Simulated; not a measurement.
# AuGe2, r2SCAN: a self-consistent calculation at fixed positions

Program: an electronic-structure code (development build), plane waves with its own PAW datasets. The cell is a known structure type with other elements put in, at an estimated volume. It was generated, and needn't be a real material.

## Input

Lengths are in Å, energies in eV and positions fractional. Keys for the starting density, mixing and convergence are left out.

```yaml
crystal:
  lattice:
    - [0.0, 3.017075, 3.017075]
    - [3.017075, 0.0, 3.017075]
    - [3.017075, 3.017075, 0.0]
  atoms:
    - { symbol: Au, position: [0.0, 0.0, 0.0] }
    - { symbol: Ge, position: [0.25, 0.25, 0.25] }
    - { symbol: Ge, position: [0.75, 0.75, 0.75] }
kpoints:
  mp_grid: { grid: [5, 5, 5], shift: [0.0, 0.0, 0.0] }
magnetization:
  spin_polarized: false
scf:
  occupations: { method: fermi_dirac }
  lower_state_search: "off"
hamiltonian:
  pseudopotentials: { kind: paw }
  xc: r2scan
basis:
  ecutwfc: 500
```

## Result

- Free energy: -21768.5129 eV per cell, -7256.1710 eV per atom (its zero depends on the PAW datasets)
- Energy extrapolated to zero smearing: -21768.4932 eV per cell
- Valence electrons: 47
- k-points at the start of the run: 10
- Spin: not polarised

Electrons near each atom are the smooth valence density's integral over a sphere (radii in Å: Au 1.40, Ge 1.40). The spheres may overlap, only waves up to 11 Å⁻¹ are summed, and the values aren't ionic charges.

| Atom | Electrons |
|---|---|
| Au 1 | 18.29 |
| Ge 2 | 12.99 |
| Ge 3 | 12.99 |

Long-wave Fourier components of the smooth valence density, as its integral over the cell times exp(-iG·r), in electrons:

| h k l | d, Å | Re | Im |
|---|---|---|---|
| 0 1 0 | 3.484 | 13.2 | 0.00 |
| 1 0 0 | 3.484 | 13.2 | 0.00 |
| 0 0 1 | 3.484 | 13.2 | 0.00 |
| 1 1 1 | 3.484 | 13.2 | 0.00 |
| 0 1 1 | 3.017 | -7.61 | 0.00 |
| 1 0 1 | 3.017 | -7.61 | 0.00 |
| 1 1 0 | 3.017 | -7.61 | 0.00 |
| 0 1 -1 | 2.133 | 23.1 | 0.00 |
| 1 0 -1 | 2.133 | 23.1 | 0.00 |
| 1 1 2 | 2.133 | 23.1 | 0.00 |
| 1 2 1 | 2.133 | 23.1 | 0.00 |
| 1 -1 0 | 2.133 | 23.1 | 0.00 |
| 2 1 1 | 2.133 | 23.1 | 0.00 |
| 0 2 1 | 1.819 | 5.81 | 0.00 |

This state isn't known to be the ground state.
